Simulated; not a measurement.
# CaMg2Bi2, r2SCANh: a self-consistent calculation at fixed positions

Program: an electronic-structure code (development build), plane waves with its own PAW datasets. The cell is strained, with displaced atoms. It was generated, and needn't be a real material.

## Input

Lengths are in Å, energies in eV and positions fractional. Keys for the starting density, mixing and convergence are left out.

```yaml
crystal:
  lattice:
    - [4.749459, 0.070545, -0.025359]
    - [-2.313636, 4.151692, 0.057864]
    - [-0.041077, 0.084511, 7.722683]
  atoms:
    - { symbol: Ca, position: [0.035179, 0.013035, 0.977086] }
    - { symbol: Mg, position: [0.33344, 0.748464, 0.647192] }
    - { symbol: Mg, position: [0.632084, 0.275505, 0.374974] }
    - { symbol: Bi, position: [0.228422, 0.580889, 0.229426] }
    - { symbol: Bi, position: [0.626751, 0.309504, 0.744416] }
kpoints:
  mp_grid: { grid: [3, 3, 1], shift: [0, 0, 0] }
magnetization:
  spin_polarized: false
scf:
  occupations: { method: fermi_dirac }
hamiltonian:
  pseudopotentials: { kind: paw }
  xc: r2scanh
basis:
  ecutwfc: 500
```

## Result

The hybrid ran on the mesh above. Its free energy and density were then corrected to a 4×4×3 mesh, by adding the change that an r2SCAN run showed between the two meshes.

- Free energy: -30496.9647 eV per cell, -6099.3929 eV per atom (its zero depends on the PAW datasets)
- Valence electrons: 60
- k-points at the start of the run: 5
- Spin: not polarised

Electrons near each atom are the smooth valence density's integral over a sphere (radii in Å: Ca 1.40, Mg 1.40, Bi 1.40). The spheres may overlap, only waves up to 11 Å⁻¹ are summed, and the values aren't ionic charges.

| Atom | Electrons |
|---|---|
| Ca 1 | 8.35 |
| Mg 2 | 8.93 |
| Mg 3 | 8.85 |
| Bi 4 | 13.04 |
| Bi 5 | 13.16 |

Long-wave Fourier components of the smooth valence density, as the integral over the cell of the density times exp(-iG·r), in electrons:

| h k l | d, Å | Re | Im |
|---|---|---|---|
| 0 0 1 | 7.721 | -2.11 | 2.11 |
| 0 1 0 | 4.185 | -7.59 | -5.27 |
| 1 0 0 | 4.183 | -8.64 | -5.53 |
| 1 -1 0 | 4.078 | -15.6 | -4.33 |
| 0 0 2 | 3.861 | -15.5 | -1.07 |
| 0 1 1 | 3.713 | 8.74 | 7.83 |
| 1 0 1 | 3.680 | 5.61 | -9.54 |
| 1 0 -1 | 3.676 | 19.5 | 3.70 |
| 0 1 -1 | 3.646 | 3.96 | -5.42 |
| 1 -1 -1 | 3.637 | 3.79 | 1.51 |
| 1 -1 1 | 3.576 | 21.8 | 3.03 |
| 0 1 2 | 2.869 | 28.2 | 3.49 |
| 1 0 2 | 2.839 | -1.84 | 2.58 |
| 1 0 -2 | 2.835 | 22.1 | 2.00 |

This state isn't known to be the ground state.
